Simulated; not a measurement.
# Ca2Cr2AsGe5, PBE: a self-consistent calculation at fixed positions

Program: an electronic-structure code (development build), plane waves with its own PAW datasets. The cell is a crystal's, with a point defect. It was generated, and needn't be a real material.

## Input

Lengths are in Å, energies in eV and positions fractional. Keys for the starting density, mixing and convergence are left out.

```yaml
crystal:
  lattice:
    - [2.959262, 5.169329, -0.01577]
    - [-2.981594, 5.182222, -0.037496]
    - [0.020177, -0.028561, 5.502981]
  atoms:
    - { symbol: Ca, position: [0.327065, 0.31957, 0.81221] }
    - { symbol: Ca, position: [0.617989, 0.753676, 0.299635] }
    - { symbol: Cr, position: [0.980034, 0.996734, 0.993236] }
    - { symbol: Cr, position: [0.032178, 0.990438, 0.536744] }
    - { symbol: As, position: [0.260109, 0.147666, 0.214583] }
    - { symbol: Ge, position: [0.850062, 0.326278, 0.773862] }
    - { symbol: Ge, position: [0.605504, 0.177786, 0.219268] }
    - { symbol: Ge, position: [0.836912, 0.76237, 0.712167] }
    - { symbol: Ge, position: [0.162193, 0.628199, 0.280083] }
    - { symbol: Ge, position: [0.385533, 0.798676, 0.722501] }
kpoints:
  mp_grid: { grid: [4, 4, 3], shift: [0.0, 0.5, 0.0] }
magnetization:
  spin_polarized: false
scf:
  occupations: { method: fermi_dirac }
  lower_state_search: "off"
hamiltonian:
  pseudopotentials: { kind: paw }
  xc: pbe
basis:
  ecutwfc: 420
```

## Result

- Free energy: -36716.1717 eV per cell, -3671.6172 eV per atom (its zero depends on the PAW datasets)
- Energy extrapolated to zero smearing: -36716.0521 eV per cell
- Valence electrons: 133
- k-points at the start of the run: 24
- Spin: not polarised

Electrons near each atom are the smooth valence density's integral over a sphere (radii in Å: Ca 1.40, Cr 1.40, As 1.40, Ge 1.40). The spheres may overlap, only waves up to 11 Å⁻¹ are summed, and the values aren't ionic charges.

| Atom | Electrons |
|---|---|
| Ca 1 | 8.76 |
| Ca 2 | 9.00 |
| Cr 3 | 14.05 |
| Cr 4 | 14.18 |
| As 5 | 14.66 |
| Ge 6 | 13.54 |
| Ge 7 | 13.54 |
| Ge 8 | 13.23 |
| Ge 9 | 13.13 |
| Ge 10 | 13.47 |

Long-wave Fourier components of the smooth valence density, as its integral over the cell times exp(-iG·r), in electrons:

| h k l | d, Å | Re | Im |
|---|---|---|---|
| 0 0 1 | 5.503 | 0.69 | 2.46 |
| 1 1 0 | 5.176 | 8.92 | 2.27 |
| 0 1 0 | 5.162 | 24.7 | 2.14 |
| 1 0 0 | 5.143 | 14.6 | -6.08 |
| 1 1 -1 | 3.789 | -18.7 | -4.51 |
| 0 1 -1 | 3.787 | 11.7 | -11.3 |
| 1 0 1 | 3.760 | -15.2 | 12.7 |
| 1 0 -1 | 3.755 | 13.0 | -11.4 |
| 1 1 1 | 3.751 | 18.7 | 12.7 |
| 0 1 1 | 3.743 | -8.75 | -20.7 |
| 1 2 0 | 2.989 | 13.2 | -7.18 |
| 2 1 0 | 2.978 | 17.6 | 4.70 |
| 1 -1 0 | 2.970 | 7.88 | -4.03 |
| 0 0 2 | 2.751 | -42.2 | -5.34 |

This state isn't known to be the ground state.
